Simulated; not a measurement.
# Cd5Zr2, r2SCAN: a self-consistent calculation at fixed positions

Program: an electronic-structure code (development build), plane waves with its own PAW datasets. The cell is a crystal's, with a point defect. It was generated, and needn't be a real material.

## Input

Lengths are in Å, energies in eV and positions fractional. Keys for the starting density, mixing and convergence are left out.

```yaml
crystal:
  lattice:
    - [4.503074, 0.00937, 0.034682]
    - [0.043202, 4.469374, 4.542433]
    - [0.024463, -4.366732, 4.437215]
  atoms:
    - { symbol: Cd, position: [0.006294, 0.504696, 9.4e-05] }
    - { symbol: Cd, position: [0.986113, 0.020013, 0.504746] }
    - { symbol: Cd, position: [0.486824, 0.260964, 0.254317] }
    - { symbol: Cd, position: [0.496377, 0.748922, 0.755673] }
    - { symbol: Cd, position: [0.491491, 0.751234, 0.240925] }
    - { symbol: Zr, position: [0.989701, 0.990488, 0.988206] }
    - { symbol: Zr, position: [0.004969, 0.498333, 0.505035] }
kpoints:
  mp_grid: { grid: [4, 3, 3], shift: [0.0, 0.5, 0.5] }
magnetization:
  spin_polarized: false
scf:
  occupations: { method: fermi_dirac }
  lower_state_search: "off"
hamiltonian:
  pseudopotentials: { kind: paw }
  xc: r2scan
basis:
  ecutwfc: 500
```

## Result

- Free energy: -49729.9896 eV per cell, -7104.2842 eV per atom (its zero depends on the PAW datasets)
- Energy extrapolated to zero smearing: -49729.8760 eV per cell
- Valence electrons: 124
- k-points at the start of the run: 19
- Spin: not polarised

Electrons near each atom are the smooth valence density's integral over a sphere (radii in Å: Cd 1.40, Zr 1.40). The spheres may overlap, only waves up to 11 Å⁻¹ are summed, and the values aren't ionic charges.

| Atom | Electrons |
|---|---|
| Cd 1 | 18.79 |
| Cd 2 | 18.78 |
| Cd 3 | 18.75 |
| Cd 4 | 18.78 |
| Cd 5 | 18.78 |
| Zr 6 | 9.76 |
| Zr 7 | 9.76 |

Long-wave Fourier components of the smooth valence density, as its integral over the cell times exp(-iG·r), in electrons:

| h k l | d, Å | Re | Im |
|---|---|---|---|
| 0 1 0 | 6.371 | -1.38 | 16.9 |
| 0 0 1 | 6.225 | 1.16 | -16.4 |
| 1 0 0 | 4.503 | 0.28 | -1.56 |
| 0 1 1 | 4.489 | -32.5 | 6.89 |
| 0 1 -1 | 4.417 | 0.23 | 3.36 |
| 1 1 0 | 3.701 | 0.90 | -13.6 |
| 1 0 1 | 3.662 | -2.75 | 14.9 |
| 1 -1 0 | 3.654 | 0.78 | 18.9 |
| 1 0 -1 | 3.635 | 0.82 | -17.4 |
| 1 1 1 | 3.203 | -1.73 | 1.14 |
| 0 2 0 | 3.186 | -2.16 | -1.47 |
| 1 1 -1 | 3.159 | -29.4 | -0.18 |
| 1 -1 -1 | 3.155 | -1.68 | -0.59 |
| 1 -1 1 | 3.147 | -29.2 | -2.17 |

This state isn't known to be the ground state.
